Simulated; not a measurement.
# Pd2Si2Th, a composed functional: a self-consistent calculation at fixed positions

Program: an electronic-structure code (development build), plane waves with its own PAW datasets. The cell is strained, with displaced atoms. It was generated, and needn't be a real material.

## Input

Lengths are in Å, energies in eV and positions fractional. Keys for the starting density, mixing and convergence are left out.

```yaml
crystal:
  lattice:
    - [-0.003153, 4.193504, 0.000374]
    - [4.131953, -0.003153, 0.012318]
    - [2.049808, 2.094733, -4.913568]
  atoms:
    - { symbol: Pd, position: [0.736323, 0.25632, 0.493938] }
    - { symbol: Pd, position: [0.232433, 0.729521, 0.503348] }
    - { symbol: Si, position: [0.377658, 0.380249, 0.276428] }
    - { symbol: Si, position: [0.576137, 0.589378, 0.828258] }
    - { symbol: Th, position: [0.026894, 0.010094, 0.972985] }
kpoints:
  mp_grid: { grid: [3, 3, 2], shift: [0, 0, 0] }
magnetization:
  spin_polarized: false
scf:
  occupations: { method: gaussian, width: 0.0208 }
hamiltonian:
  pseudopotentials: { kind: paw }
  xc:
    exchange: pbe
    correlation: pbe
    exx: { coeff: 0.45, omega: 0.12 }
basis:
  ecutwfc: 420
```

## Result

The hybrid ran on the mesh above. Its free energy and density were then corrected to a 5×5×4 mesh, by adding the change that a PBE run showed between the two meshes.

- Free energy: -28471.0590 eV per cell, -5694.2118 eV per atom (its zero depends on the PAW datasets)
- Valence electrons: 56
- k-points at the start of the run: 10
- Spin: not polarised

Electrons near each atom are the smooth valence density's integral over a sphere (radii in Å: Pd 1.40, Si 1.40, Th 1.40). The spheres may overlap, only waves up to 11 Å⁻¹ are summed, and the values aren't ionic charges.

| Atom | Electrons |
|---|---|
| Pd 1 | 17.72 |
| Pd 2 | 17.73 |
| Si 3 | 4.16 |
| Si 4 | 3.71 |
| Th 5 | 8.45 |

Long-wave Fourier components of the smooth valence density, as its integral over the cell times exp(-iG·r), in electrons:

| h k l | d, Å | Re | Im |
|---|---|---|---|
| 0 0 1 | 4.920 | -22.2 | 0.74 |
| 1 0 0 | 3.858 | 2.92 | -1.37 |
| 1 0 1 | 3.857 | 3.58 | 0.50 |
| 0 1 0 | 3.818 | 0.37 | -0.71 |
| 0 1 1 | 3.802 | 4.45 | 1.29 |
| 1 -1 0 | 2.946 | -17.5 | -1.50 |
| 1 1 1 | 2.941 | -17.2 | -3.93 |
| 1 0 -1 | 2.584 | 1.98 | -0.71 |
| 1 0 2 | 2.583 | 2.11 | -0.01 |
| 0 1 -1 | 2.576 | 5.26 | -0.29 |
| 0 1 2 | 2.562 | 2.37 | 0.34 |
| 1 -1 1 | 2.532 | 22.5 | 1.36 |
| 1 1 0 | 2.529 | 22.4 | 2.40 |
| 1 -1 -1 | 2.523 | 22.5 | 0.34 |

This state isn't known to be the ground state.
